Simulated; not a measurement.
# B8Os6Sc2, a composed functional: a self-consistent calculation at fixed positions

Program: an electronic-structure code (development build), plane waves with its own PAW datasets. The cell is a slab in vacuum. It was generated, and needn't be a real material.

## Input

Lengths are in Å, energies in eV and positions fractional. Keys for the starting density, mixing and convergence are left out.

```yaml
crystal:
  lattice:
    - [10.400531, 0.0, 0.0]
    - [0.01818, -5.89683, 0.0]
    - [0.0, 0.0, 19.23280887]
  atoms:
    - { symbol: B, position: [0.75457, 0.736066, 0.44322999] }
    - { symbol: B, position: [0.261092, 0.36486, 0.54471662] }
    - { symbol: Os, position: [0.395846, 0.697738, 0.52769304] }
    - { symbol: Os, position: [0.89253, 0.428574, 0.45934781] }
    - { symbol: Os, position: [0.599101, 0.444972, 0.45588832] }
    - { symbol: Os, position: [0.118723, 0.699349, 0.52562273] }
    - { symbol: B, position: [0.766781, 0.361432, 0.55075612] }
    - { symbol: B, position: [0.270827, 0.743613, 0.44195313] }
    - { symbol: Sc, position: [0.020117, 0.137374, 0.55804687] }
    - { symbol: Sc, position: [0.505533, 0.139452, 0.5563214] }
    - { symbol: B, position: [0.904775, 0.775639, 0.5075456] }
    - { symbol: B, position: [0.412606, 0.358708, 0.47481735] }
    - { symbol: B, position: [0.095595, 0.334233, 0.47087443] }
    - { symbol: B, position: [0.618083, 0.773676, 0.51605148] }
    - { symbol: Os, position: [0.758684, 0.021628, 0.4941096] }
    - { symbol: Os, position: [0.276437, 0.131581, 0.48397479] }
kpoints:
  mp_grid: { grid: [2, 3, 1], shift: [0.0, 0.0, 0.0] }
magnetization:
  spin_polarized: false
scf:
  occupations: { method: fermi_dirac }
  lower_state_search: "off"
hamiltonian:
  pseudopotentials: { kind: paw }
  xc: { exchange: pbe, correlation: lyp }
efield:
  axis: 3
  dipole_correction: true
basis:
  ecutwfc: 420
```

## Result

- Free energy: -73730.7871 eV per cell, -4608.1742 eV per atom (its zero depends on the PAW datasets)
- Energy extrapolated to zero smearing: -73730.5972 eV per cell
- Valence electrons: 142
- k-points at the start of the run: 4
- Spin: not polarised

Electrons near each atom are the smooth valence density's integral over a sphere (radii in Å: B 1.15, Os 1.40, Sc 1.40). The spheres may overlap, only waves up to 11 Å⁻¹ are summed, and the values aren't ionic charges.

| Atom | Electrons |
|---|---|
| B 1 | 2.97 |
| B 2 | 3.16 |
| Os 3 | 14.78 |
| Os 4 | 14.77 |
| Os 5 | 14.75 |
| Os 6 | 14.63 |
| B 7 | 2.45 |
| B 8 | 2.52 |
| Sc 9 | 9.56 |
| Sc 10 | 9.60 |
| B 11 | 2.80 |
| B 12 | 3.30 |
| B 13 | 2.74 |
| B 14 | 2.77 |
| Os 15 | 15.13 |
| Os 16 | 15.29 |

Long-wave Fourier components of the smooth valence density, as its integral over the cell times exp(-iG·r), in electrons:

| h k l | d, Å | Re | Im |
|---|---|---|---|
| 0 0 1 | 19.233 | -136 | 1.34 |
| 1 0 0 | 10.400 | -3.14 | -1.51 |
| 0 0 2 | 9.616 | 119 | -2.29 |
| 1 0 1 | 9.149 | 9.43 | 2.10 |
| 1 0 -1 | 9.149 | -3.45 | 1.34 |
| 1 0 2 | 7.061 | -14.5 | -2.92 |
| 1 0 -2 | 7.061 | 9.39 | -1.66 |
| 0 0 3 | 6.411 | -95.0 | 2.60 |
| 0 1 0 | 5.897 | -4.63 | -8.26 |
| 0 1 1 | 5.638 | 2.42 | 14.7 |
| 0 1 -1 | 5.638 | 5.78 | 0.20 |
| 1 0 3 | 5.457 | 17.8 | 3.71 |
| 1 0 -3 | 5.457 | -13.9 | 2.36 |
| 2 0 0 | 5.200 | -3.07 | 4.16 |

This state isn't known to be the ground state.
